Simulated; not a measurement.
# Pd3La, PBE: a self-consistent calculation at fixed positions

Program: an electronic-structure code (development build), plane waves with its own PAW datasets. The cell is a known structure type with other elements put in, then strained and with its atoms displaced. It was generated, and needn't be a real material.

## Input

Lengths are in Å, energies in eV and positions fractional. Keys for the starting density, mixing and convergence are left out.

```yaml
crystal:
  lattice:
    - [4.185741, 0.003676, -0.009309]
    - [0.003676, 4.184985, 0.018049]
    - [-0.009309, 0.018049, 4.183965]
  atoms:
    - { symbol: Pd, position: [0.989169, 0.445777, 0.490838] }
    - { symbol: Pd, position: [0.472581, 0.030168, 0.491218] }
    - { symbol: Pd, position: [0.529902, 0.519632, 0.003695] }
    - { symbol: La, position: [0.943459, 0.049034, 0.011905] }
kpoints:
  mp_grid: { grid: [4, 4, 4], shift: [0.0, 0.0, 0.5] }
magnetization:
  spin_polarized: false
scf:
  occupations: { method: fermi_dirac }
  lower_state_search: "off"
hamiltonian:
  pseudopotentials: { kind: paw }
  xc: pbe
basis:
  ecutwfc: 420
```

## Result

- Free energy: -27171.0081 eV per cell, -6792.7520 eV per atom (its zero depends on the PAW datasets)
- Energy extrapolated to zero smearing: -27170.9952 eV per cell
- Valence electrons: 65
- k-points at the start of the run: 32
- Spin: not polarised

Electrons near each atom are the smooth valence density's integral over a sphere (radii in Å: Pd 1.40, La 1.40). The spheres may overlap, only waves up to 11 Å⁻¹ are summed, and the values aren't ionic charges.

| Atom | Electrons |
|---|---|
| Pd 1 | 17.42 |
| Pd 2 | 17.35 |
| Pd 3 | 17.37 |
| La 4 | 8.56 |

Long-wave Fourier components of the smooth valence density, as its integral over the cell times exp(-iG·r), in electrons:

| h k l | d, Å | Re | Im |
|---|---|---|---|
| 1 0 0 | 4.186 | -7.95 | 3.42 |
| 0 1 0 | 4.185 | -7.59 | -7.66 |
| 0 0 1 | 4.184 | -7.97 | -2.42 |
| 0 1 1 | 2.972 | -8.58 | 6.25 |
| 1 0 -1 | 2.966 | -7.88 | 4.81 |
| 1 1 0 | 2.962 | -7.17 | -7.79 |
| 1 -1 0 | 2.957 | -7.26 | 0.73 |
| 1 0 1 | 2.953 | -7.68 | 4.68 |
| 0 1 -1 | 2.946 | -7.75 | 6.25 |
| 1 -1 -1 | 2.425 | 29.5 | 1.05 |
| 1 1 1 | 2.421 | 29.5 | 1.46 |
| 1 1 -1 | 2.414 | 29.9 | 0.19 |
| 1 -1 1 | 2.404 | 29.3 | 2.33 |
| 2 0 0 | 2.093 | 23.9 | 1.90 |

This state isn't known to be the ground state.
